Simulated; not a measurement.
# C3H6, PBE: a self-consistent calculation at fixed positions

Program: an electronic-structure code (development build), plane waves with its own PAW datasets. The system is an isolated atom, molecule or cluster in a periodic box.

## Input

Lengths are in Å, energies in eV and positions fractional. Keys for the starting density, mixing and convergence are left out.

```yaml
crystal:
  lattice:
    - [9.289916, 0.0, 0.0]
    - [0.0, 11.230281, 0.0]
    - [0.0, 0.0, 10.401344]
  atoms:
    - { symbol: C, position: [0.492764737, 0.430005656, 0.425033158] }
    - { symbol: C, position: [0.533055912, 0.496063753, 0.546449906] }
    - { symbol: C, position: [0.578765645, 0.616390228, 0.535028115] }
    - { symbol: H, position: [0.477001721, 0.331963413, 0.448678444] }
    - { symbol: H, position: [0.401299889, 0.471506668, 0.373872846] }
    - { symbol: H, position: [0.582608031, 0.419267301, 0.358419277] }
    - { symbol: H, position: [0.534566633, 0.457008491, 0.641580723] }
    - { symbol: H, position: [0.598700111, 0.668036587, 0.622096283] }
    - { symbol: H, position: [0.580056745, 0.646709596, 0.450273275] }
kpoints:
  mp_grid: { grid: [1, 1, 1], shift: [0.0, 0.0, 0.0] }
magnetization:
  spin_polarized: false
scf:
  occupations: { method: fermi_dirac }
  lower_state_search: "off"
hamiltonian:
  pseudopotentials: { kind: paw }
  xc: pbe
basis:
  ecutwfc: 420
```

## Result

- Free energy: -847.8091 eV per cell, -94.2010 eV per atom (its zero depends on the PAW datasets)
- Energy extrapolated to zero smearing: -847.8091 eV per cell
- Valence electrons: 18
- k-points at the start of the run: 1
- Spin: not polarised

Electrons near each atom are the smooth valence density's integral over a sphere (radii in Å: C 1.06, H 0.66). The spheres may overlap, only waves up to 11 Å⁻¹ are summed, and the values aren't ionic charges.

| Atom | Electrons |
|---|---|
| C 1 | 4.58 |
| C 2 | 4.44 |
| C 3 | 4.57 |
| H 4 | 0.82 |
| H 5 | 0.85 |
| H 6 | 0.87 |
| H 7 | 0.88 |
| H 8 | 0.86 |
| H 9 | 1.08 |

Long-wave Fourier components of the smooth valence density, as its integral over the cell times exp(-iG·r), in electrons:

| h k l | d, Å | Re | Im |
|---|---|---|---|
| 0 1 0 | 11.230 | -14.5 | 0.74 |
| 0 0 1 | 10.401 | -15.3 | -0.38 |
| 1 0 0 | 9.290 | -15.8 | 3.39 |
| 0 1 1 | 7.631 | 10.1 | -0.51 |
| 0 1 -1 | 7.631 | 14.3 | -1.33 |
| 1 1 0 | 7.158 | 10.9 | -2.70 |
| 1 -1 0 | 7.158 | 14.8 | -2.17 |
| 1 0 1 | 6.929 | 12.4 | -2.57 |
| 1 0 -1 | 6.929 | 14.6 | -3.37 |
| 1 1 1 | 5.897 | -6.42 | 1.85 |
| 1 1 -1 | 5.897 | -11.8 | 3.41 |
| 1 -1 1 | 5.897 | -13.6 | 1.73 |
| 1 -1 -1 | 5.897 | -11.7 | 1.65 |
| 0 2 0 | 5.615 | 6.91 | 0.00 |

This state isn't known to be the ground state.
